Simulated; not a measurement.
# Tm2Se2, r2SCAN: a self-consistent calculation at fixed positions

Program: an electronic-structure code (development build), plane waves with its own PAW datasets. The cell is a known structure type with other elements put in, at an estimated volume. It was generated, and needn't be a real material.

## Input

Lengths are in Å, energies in eV and positions fractional. Keys for the starting density, mixing and convergence are left out.

```yaml
crystal:
  lattice:
    - [5.9863389, 2.99316945, 2.99316945]
    - [2.99316945, 5.9863389, 2.99316945]
    - [2.99316945, 2.99316945, 5.9863389]
  atoms:
    - { symbol: Tm, position: [0.0, 0.0, 0.0], spin: 1.0 }
    - { symbol: Tm, position: [0.5, 0.5, 0.5], spin: 1.0 }
    - { symbol: Se, position: [0.25, 0.25, 0.25] }
    - { symbol: Se, position: [0.75, 0.75, 0.75] }
kpoints:
  mp_grid: { grid: [5, 5, 5], shift: [0.0, 0.0, 0.0] }
magnetization:
  spin_polarized: true
scf:
  occupations: { method: gaussian, width: 0.0257 }
hamiltonian:
  pseudopotentials: { kind: paw }
  xc: r2scan
basis:
  ecutwfc: 500
```

## Result

- Free energy: -36810.6363 eV per cell, -9202.6591 eV per atom (its zero depends on the PAW datasets)
- Energy extrapolated to zero smearing: -36810.6355 eV per cell
- Valence electrons: 78
- k-points at the start of the run: 19
- Spin: collinear
- Total spin moment of the cell: about 2.3 μB

Electrons near each atom are the smooth valence density's integral over a sphere (radii in Å: Tm 1.40, Se 1.40). The spheres may overlap, only waves up to 11 Å⁻¹ are summed, and the values aren't ionic charges. The spin moments are the program's own, from other spheres that don't overlap.

| Atom | Electrons | Spin moment, μB |
|---|---|---|
| Tm 1 | 20.85 | 1.20 |
| Tm 2 | 20.85 | 1.20 |
| Se 3 | 15.19 | -0.01 |
| Se 4 | 15.19 | -0.01 |

Long-wave Fourier components of the smooth valence density, as its integral over the cell times exp(-iG·r), in electrons:

| h k l | d, Å | Re | Im |
|---|---|---|---|
| 1 0 1 | 3.456 | 10.1 | 0.00 |
| 0 1 1 | 3.456 | 10.1 | 0.00 |
| 1 1 0 | 3.456 | 10.1 | 0.00 |
| 2 2 2 | 3.456 | 10.1 | 0.00 |
| 1 1 2 | 2.993 | 53.5 | 0.00 |
| 1 2 1 | 2.993 | 53.5 | 0.00 |
| 2 1 1 | 2.993 | 53.5 | 0.00 |
| 0 1 -1 | 2.116 | 41.1 | 0.00 |
| 1 -1 0 | 2.116 | 41.1 | 0.00 |
| 1 0 -1 | 2.116 | 41.1 | 0.00 |
| 2 3 3 | 2.116 | 41.1 | 0.00 |
| 3 2 3 | 2.116 | 41.1 | 0.00 |
| 3 3 2 | 2.116 | 41.1 | 0.00 |
| 0 0 2 | 1.805 | 7.24 | 0.00 |

This state isn't known to be the ground state. An open f shell has many self-consistent states, and a run often ends in a higher one.
